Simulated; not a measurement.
# RhB2Li2, r2SCAN: a self-consistent calculation at fixed positions

Program: an electronic-structure code (development build), plane waves with its own PAW datasets. The cell is a known structure type with other elements put in, at an estimated volume. It was generated, and needn't be a real material.

## Input

Lengths are in Å, energies in eV and positions fractional. Keys for the starting density, mixing and convergence are left out.

```yaml
crystal:
  lattice:
    - [2.83469067, 0.0, 0.0]
    - [1.41734534, -5.37814527, 0.0]
    - [0.0, 0.0, -2.80556737]
  atoms:
    - { symbol: Rh, position: [0.0, 0.0, 0.0] }
    - { symbol: B, position: [0.209, 0.582, 0.0] }
    - { symbol: B, position: [0.791, 0.418, 0.0] }
    - { symbol: Li, position: [0.355, 0.29, 0.5] }
    - { symbol: Li, position: [0.645, 0.71, 0.5] }
kpoints:
  mp_grid: { grid: [7, 4, 6], shift: [0.0, 0.0, 0.0] }
magnetization:
  spin_polarized: false
scf:
  occupations: { method: fermi_dirac }
  lower_state_search: "off"
hamiltonian:
  pseudopotentials: { kind: paw }
  xc: r2scan
basis:
  ecutwfc: 500
```

## Result

- Free energy: -7137.7735 eV per cell, -1427.5547 eV per atom (its zero depends on the PAW datasets)
- Energy extrapolated to zero smearing: -7137.7338 eV per cell
- Valence electrons: 29
- k-points at the start of the run: 60
- Spin: not polarised

Electrons near each atom are the smooth valence density's integral over a sphere (radii in Å: Rh 1.40, B 1.15, Li 1.40). The spheres may overlap, only waves up to 11 Å⁻¹ are summed, and the values aren't ionic charges.

| Atom | Electrons |
|---|---|
| Rh 1 | 16.41 |
| B 2 | 3.26 |
| B 3 | 3.26 |
| Li 4 | 4.15 |
| Li 5 | 4.15 |

Long-wave Fourier components of the smooth valence density, as its integral over the cell times exp(-iG·r), in electrons:

| h k l | d, Å | Re | Im |
|---|---|---|---|
| 0 1 0 | 5.378 | 9.20 | 0.00 |
| 0 0 1 | 2.806 | 9.00 | 0.00 |
| 1 0 0 | 2.741 | 8.25 | 0.00 |
| 1 1 0 | 2.741 | 8.24 | 0.00 |
| 0 2 0 | 2.689 | 7.73 | 0.00 |
| 0 1 1 | 2.487 | 7.95 | 0.00 |
| 0 1 -1 | 2.487 | 7.95 | 0.00 |
| 1 2 0 | 2.224 | 9.78 | 0.00 |
| 1 -1 0 | 2.224 | 9.78 | 0.00 |
| 1 0 1 | 1.961 | 8.50 | 0.00 |
| 1 0 -1 | 1.961 | 8.50 | 0.00 |
| 1 1 1 | 1.961 | 8.50 | 0.00 |
| 1 1 -1 | 1.961 | 8.50 | 0.00 |
| 0 2 1 | 1.941 | 9.48 | 0.00 |

This state isn't known to be the ground state.
